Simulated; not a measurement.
# Ca2Cu2F8, r2SCAN: a self-consistent calculation at fixed positions

Program: an electronic-structure code (development build), plane waves with its own PAW datasets. The cell is strained, with displaced atoms. It was generated, and needn't be a real material.

## Input

Lengths are in Å, energies in eV and positions fractional. Keys for the starting density, mixing and convergence are left out.

```yaml
crystal:
  lattice:
    - [0.071386, 5.287518, 0.032966]
    - [5.233138, 0.071386, 0.113269]
    - [2.543564, 2.647817, -5.02985]
  atoms:
    - { symbol: Ca, position: [0.241012, 0.262079, 0.487123] }
    - { symbol: Ca, position: [0.740766, 0.75304, 0.506796] }
    - { symbol: Cu, position: [0.51897, 0.007077, 0.989588] }
    - { symbol: Cu, position: [0.003763, 0.530447, 0.994382] }
    - { symbol: F, position: [0.795644, 0.298686, 0.742547] }
    - { symbol: F, position: [0.303174, 0.458124, 0.746452] }
    - { symbol: F, position: [0.476633, 0.95274, 0.729401] }
    - { symbol: F, position: [0.951318, 0.820866, 0.735408] }
    - { symbol: F, position: [0.708169, 0.562946, 0.245769] }
    - { symbol: F, position: [0.188956, 0.68859, 0.272333] }
    - { symbol: F, position: [0.044865, 0.19255, 0.261969] }
    - { symbol: F, position: [0.547061, 0.049455, 0.252564] }
kpoints:
  mp_grid: { grid: [4, 4, 4], shift: [0.0, 0.5, 0.5] }
magnetization:
  spin_polarized: false
scf:
  occupations: { method: cold, width: 0.0312 }
  lower_state_search: "off"
hamiltonian:
  pseudopotentials: { kind: paw }
  xc: r2scan
basis:
  ecutwfc: 500
```

## Result

- Free energy: -23395.3166 eV per cell, -1949.6097 eV per atom (its zero depends on the PAW datasets)
- Energy extrapolated to zero smearing: -23395.3163 eV per cell
- Valence electrons: 114
- k-points at the start of the run: 32
- Spin: not polarised

Electrons near each atom are the smooth valence density's integral over a sphere (radii in Å: Ca 1.40, Cu 1.40, F 0.96). The spheres may overlap, only waves up to 11 Å⁻¹ are summed, and the values aren't ionic charges.

| Atom | Electrons |
|---|---|
| Ca 1 | 8.65 |
| Ca 2 | 8.70 |
| Cu 3 | 19.40 |
| Cu 4 | 19.52 |
| F 5 | 6.80 |
| F 6 | 6.77 |
| F 7 | 6.79 |
| F 8 | 6.78 |
| F 9 | 6.82 |
| F 10 | 6.76 |
| F 11 | 6.76 |
| F 12 | 6.79 |

Long-wave Fourier components of the smooth valence density, as its integral over the cell times exp(-iG·r), in electrons:

| h k l | d, Å | Re | Im |
|---|---|---|---|
| 0 0 1 | 5.099 | 15.0 | 1.37 |
| 0 1 0 | 4.735 | 0.69 | 2.78 |
| 1 0 0 | 4.715 | 0.37 | 2.98 |
| 1 0 1 | 4.671 | -2.12 | 0.66 |
| 0 1 1 | 4.574 | -0.63 | 2.81 |
| 1 1 1 | 3.768 | -28.5 | 6.02 |
| 1 -1 0 | 3.668 | -27.1 | 1.29 |
| 1 1 0 | 3.088 | -40.3 | 6.93 |
| 1 -1 1 | 3.009 | -39.8 | -4.22 |
| 1 1 2 | 2.975 | -39.9 | 2.30 |
| 1 -1 -1 | 2.947 | -36.9 | -1.38 |
| 0 1 -1 | 2.907 | 0.04 | 0.38 |
| 1 0 -1 | 2.874 | 1.05 | 3.59 |
| 1 0 2 | 2.844 | 3.32 | 0.88 |

This state isn't known to be the ground state.
